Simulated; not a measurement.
# Pr4Co2B10, a composed functional: a self-consistent calculation at fixed positions

Program: an electronic-structure code (development build), plane waves with its own PAW datasets. The system is an isolated atom, molecule or cluster in a periodic box.

## Input

Lengths are in Å, energies in eV and positions fractional. Keys for the starting density, mixing and convergence are left out.

```yaml
crystal:
  lattice:
    - [13.058173, 0.0, 0.0]
    - [0.0, 13.858636, 0.0]
    - [0.0, 0.0, 13.680722]
  atoms:
    - { symbol: Pr, position: [0.475652742, 0.330981346, 0.41831171] }
    - { symbol: Co, position: [0.656049759, 0.428726664, 0.530519907] }
    - { symbol: B, position: [0.61640659, 0.56729457, 0.311034983] }
    - { symbol: B, position: [0.674136426, 0.374096329, 0.388397487] }
    - { symbol: B, position: [0.603539289, 0.483071194, 0.403534957] }
    - { symbol: B, position: [0.579483231, 0.307041978, 0.583769917] }
    - { symbol: B, position: [0.460456041, 0.692958022, 0.414791935] }
    - { symbol: Pr, position: [0.325863574, 0.458527442, 0.526088988] }
    - { symbol: Pr, position: [0.557738643, 0.577692441, 0.670294791] }
    - { symbol: Pr, position: [0.651890188, 0.648931525, 0.47764178] }
    - { symbol: Co, position: [0.471235182, 0.559018386, 0.369452708] }
    - { symbol: B, position: [0.373396923, 0.627648104, 0.608476269] }
    - { symbol: B, position: [0.430865952, 0.433847532, 0.688965017] }
    - { symbol: B, position: [0.523496591, 0.501952029, 0.502438636] }
    - { symbol: B, position: [0.511404094, 0.410580816, 0.589909121] }
    - { symbol: B, position: [0.456723482, 0.607010744, 0.511888428] }
kpoints:
  mp_grid: { grid: [1, 1, 1], shift: [0.0, 0.0, 0.0] }
magnetization:
  spin_polarized: false
scf:
  occupations: { method: fermi_dirac }
  lower_state_search: "off"
hamiltonian:
  pseudopotentials: { kind: paw }
  xc:
    exchange: { pbe: { weight: 1.0, kappa: 0.611, mu: 0.1485 } }
    correlation: pbesol
basis:
  ecutwfc: 420
```

## Result

- Free energy: -39179.6907 eV per cell, -2448.7307 eV per atom (its zero depends on the PAW datasets)
- Energy extrapolated to zero smearing: -39178.6132 eV per cell
- Valence electrons: 116
- k-points at the start of the run: 1
- Spin: not polarised

Electrons near each atom are the smooth valence density's integral over a sphere (radii in Å: Pr 1.40, Co 1.39, B 1.15). The spheres may overlap, only waves up to 11 Å⁻¹ are summed, and the values aren't ionic charges.

| Atom | Electrons |
|---|---|
| Pr 1 | 10.60 |
| Co 2 | 17.07 |
| B 3 | 2.54 |
| B 4 | 2.44 |
| B 5 | 3.39 |
| B 6 | 2.54 |
| B 7 | 2.53 |
| Pr 8 | 10.59 |
| Pr 9 | 10.62 |
| Pr 10 | 10.61 |
| Co 11 | 17.10 |
| B 12 | 2.45 |
| B 13 | 2.46 |
| B 14 | 3.51 |
| B 15 | 3.35 |
| B 16 | 3.33 |

Long-wave Fourier components of the smooth valence density, as its integral over the cell times exp(-iG·r), in electrons:

| h k l | d, Å | Re | Im |
|---|---|---|---|
| 0 1 0 | 13.859 | -88.9 | 0.58 |
| 0 0 1 | 13.681 | -91.1 | -3.87 |
| 1 0 0 | 13.058 | -86.6 | 15.9 |
| 0 1 1 | 9.736 | 69.8 | 4.00 |
| 0 1 -1 | 9.736 | 68.3 | 1.09 |
| 1 1 0 | 9.504 | 64.3 | -12.5 |
| 1 -1 0 | 9.504 | 67.4 | -9.19 |
| 1 0 1 | 9.446 | 65.6 | -8.52 |
| 1 0 -1 | 9.446 | 66.1 | -18.5 |
| 1 1 1 | 7.805 | -48.5 | 5.41 |
| 1 1 -1 | 7.805 | -48.2 | 10.2 |
| 1 -1 1 | 7.805 | -49.4 | 7.01 |
| 1 -1 -1 | 7.805 | -50.7 | 13.5 |
| 0 2 0 | 6.929 | 34.8 | -2.71 |

This state isn't known to be the ground state.
